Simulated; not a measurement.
# Cu2Ta2N2, PBE: a self-consistent calculation at fixed positions

Program: an electronic-structure code (development build), plane waves with its own PAW datasets. The cell is a known structure type with other elements put in, at an estimated volume. It was generated, and needn't be a real material.

## Input

Lengths are in Å, energies in eV and positions fractional. Keys for the starting density, mixing and convergence are left out.

```yaml
crystal:
  lattice:
    - [2.978097, 0.0, 0.0]
    - [0.0, 2.978097, 0.0]
    - [0.0, 0.0, 7.539486]
  atoms:
    - { symbol: Cu, position: [0.0, 0.5, 0.9], spin: 1, spin_axis: [1.0, 0.0, 0.0] }
    - { symbol: Cu, position: [0.5, 0.0, 0.1], spin: 1, spin_axis: [-0.5, 0.86602, 0.0] }
    - { symbol: Ta, position: [0.0, 0.5, 0.335] }
    - { symbol: Ta, position: [0.5, 0.0, 0.665] }
    - { symbol: "N", position: [0.0, 0.5, 0.617] }
    - { symbol: "N", position: [0.5, 0.0, 0.383] }
kpoints:
  mp_grid: { grid: [6, 6, 3], shift: [0.5, 0.5, 0.5] }
magnetization:
  noncollinear: true
  spin_orbit: false
scf:
  occupations: { method: gaussian, width: 0.0256 }
hamiltonian:
  pseudopotentials: { kind: paw }
  xc: pbe
total_charge: 1
basis:
  ecutwfc: 420
```

## Result

- Free energy: -33904.8904 eV per cell, -5650.8151 eV per atom (its zero depends on the PAW datasets)
- Energy extrapolated to zero smearing: -33904.8893 eV per cell
- Valence electrons: 73
- k-points at the start of the run: 12
- Spin: spinor wavefunctions
- Total spin moment of the cell: about (0.1, 0.1, 0.0) μB

Electrons near each atom are the smooth valence density's integral over a sphere (radii in Å: Cu 1.40, Ta 1.40, N 1.02). The spheres may overlap, only waves up to 11 Å⁻¹ are summed, and the values aren't ionic charges. The spin moments are the program's own, under a smooth weight round each atom that overlaps its neighbours', so an atom can show some of a neighbour's spin and they needn't add up to the total.

| Atom | Electrons | Spin moment (x, y, z), μB |
|---|---|---|
| Cu 1 | 18.68 | 0.01, 0.01, 0.00 |
| Cu 2 | 18.68 | 0.01, 0.01, 0.00 |
| Ta 3 | 11.51 | 0.02, 0.03, 0.00 |
| Ta 4 | 11.51 | 0.02, 0.03, 0.00 |
| N 5 | 5.13 | 0.01, 0.02, 0.00 |
| N 6 | 5.13 | 0.01, 0.02, 0.00 |

Long-wave Fourier components of the smooth valence density, as its integral over the cell times exp(-iG·r), in electrons:

| h k l | d, Å | Re | Im |
|---|---|---|---|
| 0 0 1 | 7.540 | 10.7 | 0.00 |
| 0 0 2 | 3.770 | 2.77 | 0.00 |
| 0 1 1 | 2.770 | 0.00 | -10.5 |
| 0 1 -1 | 2.770 | 0.00 | 10.5 |
| 1 0 1 | 2.770 | 0.00 | 10.5 |
| 1 0 -1 | 2.770 | 0.00 | -10.5 |
| 0 0 3 | 2.513 | 5.55 | 0.00 |
| 0 1 2 | 2.337 | 0.00 | -26.9 |
| 0 1 -2 | 2.337 | 0.00 | 26.9 |
| 1 0 2 | 2.337 | 0.00 | 26.9 |
| 1 0 -2 | 2.337 | 0.00 | -26.9 |
| 1 1 0 | 2.106 | -35.6 | 0.00 |
| 1 -1 0 | 2.106 | -35.6 | 0.00 |
| 1 1 1 | 2.028 | -11.7 | 0.00 |

This state isn't known to be the ground state.
